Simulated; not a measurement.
# SO4ZnSe, PBE: a self-consistent calculation at fixed positions

Program: an electronic-structure code (development build), plane waves with its own PAW datasets. The cell is a crystal's, with a point defect. It was generated, and needn't be a real material.

## Input

Lengths are in Å, energies in eV and positions fractional. Keys for the starting density, mixing and convergence are left out.

```yaml
crystal:
  lattice:
    - [0.237931, 3.913717, 3.978509]
    - [4.101084, 0.110753, 4.105687]
    - [4.008058, 3.94787, 0.203779]
  atoms:
    - { symbol: S, position: [0.996134, 0.002878, 0.001986] }
    - { symbol: O, position: [0.899394, 0.887087, 0.862833] }
    - { symbol: O, position: [0.877301, 0.865739, 0.385361] }
    - { symbol: O, position: [0.35742, 0.855968, 0.908329] }
    - { symbol: O, position: [0.863708, 0.35647, 0.878081] }
    - { symbol: Zn, position: [0.734733, 0.735084, 0.762427] }
    - { symbol: Se, position: [0.284094, 0.094362, 0.315071] }
kpoints:
  mp_grid: { grid: [4, 4, 4], shift: [0.5, 0.5, 0.5] }
magnetization:
  spin_polarized: false
scf:
  occupations: { method: fermi_dirac }
  lower_state_search: "off"
hamiltonian:
  pseudopotentials: { kind: paw }
  xc: pbe
basis:
  ecutwfc: 420
```

## Result

- Free energy: -11950.9516 eV per cell, -1707.2788 eV per atom (its zero depends on the PAW datasets)
- Energy extrapolated to zero smearing: -11950.8485 eV per cell
- Valence electrons: 58
- k-points at the start of the run: 32
- Spin: not polarised

Electrons near each atom are the smooth valence density's integral over a sphere (radii in Å: S 1.32, O 0.95, Zn 1.40, Se 1.40). The spheres may overlap, only waves up to 11 Å⁻¹ are summed, and the values aren't ionic charges.

| Atom | Electrons |
|---|---|
| S 1 | 7.43 |
| O 2 | 5.66 |
| O 3 | 5.80 |
| O 4 | 5.93 |
| O 5 | 5.83 |
| Zn 6 | 13.53 |
| Se 7 | 14.60 |

Long-wave Fourier components of the smooth valence density, as its integral over the cell times exp(-iG·r), in electrons:

| h k l | d, Å | Re | Im |
|---|---|---|---|
| 1 1 1 | 4.733 | 9.06 | -3.65 |
| 0 1 0 | 4.557 | 21.2 | 9.76 |
| 0 0 1 | 4.420 | 6.74 | 4.56 |
| 1 0 0 | 4.368 | 7.96 | 3.53 |
| 1 1 0 | 3.929 | -12.0 | -10.4 |
| 0 1 1 | 3.923 | -15.8 | -7.00 |
| 1 0 1 | 3.873 | -17.0 | 7.06 |
| 1 2 1 | 2.900 | 12.7 | 12.3 |
| 1 1 2 | 2.807 | 20.1 | 0.23 |
| 2 1 1 | 2.783 | 20.0 | 4.70 |
| 0 1 -1 | 2.735 | 11.2 | 10.9 |
| 1 -1 0 | 2.708 | 13.2 | -9.52 |
| 1 0 -1 | 2.667 | 19.4 | 1.32 |
| 1 2 2 | 2.448 | 3.02 | -3.89 |

This state isn't known to be the ground state.
